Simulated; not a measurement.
# Ir4Si4, a composed functional: a self-consistent calculation at fixed positions

Program: an electronic-structure code (development build), plane waves with its own PAW datasets. The cell matches entry 4132332 of the Crystallography Open Database, at 1.036 times its volume per atom.

## Input

Lengths are in Å, energies in eV and positions fractional. Keys for the starting density, mixing and convergence are left out.

```yaml
crystal:
  lattice:
    - [5.623036, 0.0, 0.0]
    - [0.0, 3.259101, 0.0]
    - [0.0, 0.0, 6.352261]
  atoms:
    - { symbol: Ir, position: [0.50059, 0.7513, 0.20348] }
    - { symbol: Ir, position: [0.00059, 0.7487, 0.29652] }
    - { symbol: Ir, position: [0.49941, 0.2487, 0.79652] }
    - { symbol: Ir, position: [0.99941, 0.2513, 0.70348] }
    - { symbol: Si, position: [0.3172, 0.245, 0.4377] }
    - { symbol: Si, position: [0.8172, 0.255, 0.0623] }
    - { symbol: Si, position: [0.6828, 0.755, 0.5623] }
    - { symbol: Si, position: [0.1828, 0.745, 0.9377] }
kpoints:
  mp_grid: { grid: [3, 6, 3], shift: [0.5, 0.0, 0.0] }
magnetization:
  spin_polarized: false
scf:
  occupations: { method: gaussian, width: 0.013 }
  lower_state_search: "off"
hamiltonian:
  pseudopotentials: { kind: paw }
  xc: { exchange: r2scan, correlation: pbe }
basis:
  ecutwfc: 500
```

## Result

- Free energy: -50348.5247 eV per cell, -6293.5656 eV per atom (its zero depends on the PAW datasets)
- Energy extrapolated to zero smearing: -50348.5238 eV per cell
- Valence electrons: 84
- k-points at the start of the run: 20
- Spin: not polarised

Electrons near each atom are the smooth valence density's integral over a sphere (radii in Å: Ir 1.40, Si 1.40). The spheres may overlap, only waves up to 11 Å⁻¹ are summed, and the values aren't ionic charges.

| Atom | Electrons |
|---|---|
| Ir 1 | 16.26 |
| Ir 2 | 16.26 |
| Ir 3 | 16.26 |
| Ir 4 | 16.26 |
| Si 5 | 3.89 |
| Si 6 | 3.89 |
| Si 7 | 3.89 |
| Si 8 | 3.89 |

Long-wave Fourier components of the smooth valence density, as the integral over the cell of the density times exp(-iG·r), in electrons:

| h k l | d, Å | Re | Im |
|---|---|---|---|
| 1 0 1 | 4.210 | -11.6 | 0.00 |
| 1 0 -1 | 4.210 | -11.6 | 0.00 |
| 0 0 2 | 3.176 | -31.8 | 0.00 |
| 0 1 1 | 2.900 | 35.4 | 0.00 |
| 0 1 -1 | 2.900 | -35.5 | 0.00 |
| 1 1 0 | 2.820 | -0.36 | 0.00 |
| 1 -1 0 | 2.820 | -0.36 | 0.00 |
| 2 0 0 | 2.812 | 35.2 | 0.00 |
| 1 0 2 | 2.765 | 2.00 | 0.00 |
| 1 0 -2 | 2.765 | -2.00 | 0.00 |
| 1 1 1 | 2.577 | 1.95 | 0.00 |
| 1 1 -1 | 2.577 | 2.01 | 0.00 |
| 1 -1 1 | 2.577 | -2.01 | 0.00 |
| 1 -1 -1 | 2.577 | -1.95 | 0.00 |

This state isn't known to be the ground state.
